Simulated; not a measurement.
# PdO2Ag2, CAM-B3LYP: a self-consistent calculation at fixed positions

Program: an electronic-structure code (development build), plane waves with its own PAW datasets. The cell is strained, with displaced atoms. It was generated, and needn't be a real material.

## Input

Lengths are in Å, energies in eV and positions fractional. Keys for the starting density, mixing and convergence are left out.

```yaml
crystal:
  lattice:
    - [-0.019294, 2.78307, -0.037259]
    - [4.432215, -0.029218, -0.011597]
    - [2.219059, 1.438224, -4.905991]
  atoms:
    - { symbol: Pd, position: [0.996368, 0.968692, 0.008314], spin: 1.0 }
    - { symbol: O, position: [0.355623, 0.870388, 0.271453] }
    - { symbol: O, position: [0.637362, 0.113545, 0.723128] }
    - { symbol: Ag, position: [0.385396, 0.356928, 0.284274] }
    - { symbol: Ag, position: [0.640671, 0.644368, 0.703328] }
kpoints:
  mp_grid: { grid: [4, 3, 2], shift: [0, 0, 0] }
magnetization:
  spin_polarized: true
scf:
  occupations: { method: fermi_dirac }
hamiltonian:
  pseudopotentials: { kind: paw }
  xc: cam_b3lyp
basis:
  ecutwfc: 420
```

## Result

The hybrid ran on the mesh above. Its free energy and density were then corrected to a 7×5×4 mesh, by adding the change that a BLYP run showed between the two meshes.

- Free energy: -23342.8929 eV per cell, -4668.5786 eV per atom (its zero depends on the PAW datasets)
- Valence electrons: 68
- k-points at the start of the run: 14
- Spin: collinear, with every site's spin moment under 0.01 μB

Electrons near each atom are the smooth valence density's integral over a sphere (radii in Å: Pd 1.40, O 0.95, Ag 1.40). The spheres may overlap, only waves up to 11 Å⁻¹ are summed, and the values aren't ionic charges.

| Atom | Electrons |
|---|---|
| Pd 1 | 18.21 |
| O 2 | 5.83 |
| O 3 | 5.77 |
| Ag 4 | 18.16 |
| Ag 5 | 18.15 |

Long-wave Fourier components of the smooth valence density, as its integral over the cell times exp(-iG·r), in electrons:

| h k l | d, Å | Re | Im |
|---|---|---|---|
| 0 0 1 | 4.880 | 5.28 | -1.11 |
| 0 1 1 | 4.044 | 1.46 | 1.78 |
| 0 1 0 | 4.027 | 2.38 | 3.15 |
| 1 0 1 | 2.694 | -7.04 | 0.00 |
| 1 0 0 | 2.658 | -10.6 | 1.43 |
| 0 1 2 | 2.630 | 24.0 | 1.90 |
| 0 1 -1 | 2.616 | 24.3 | 1.42 |
| 0 0 2 | 2.440 | -16.2 | -2.73 |
| 1 -1 0 | 2.371 | 22.3 | -3.02 |
| 1 1 1 | 2.342 | 22.0 | -0.07 |
| 0 2 1 | 2.216 | 33.9 | 4.16 |
| 1 -1 1 | 2.149 | 1.86 | -1.61 |
| 1 0 2 | 2.142 | 31.5 | -0.43 |
| 1 1 2 | 2.132 | 2.92 | 1.18 |

This state isn't known to be the ground state.
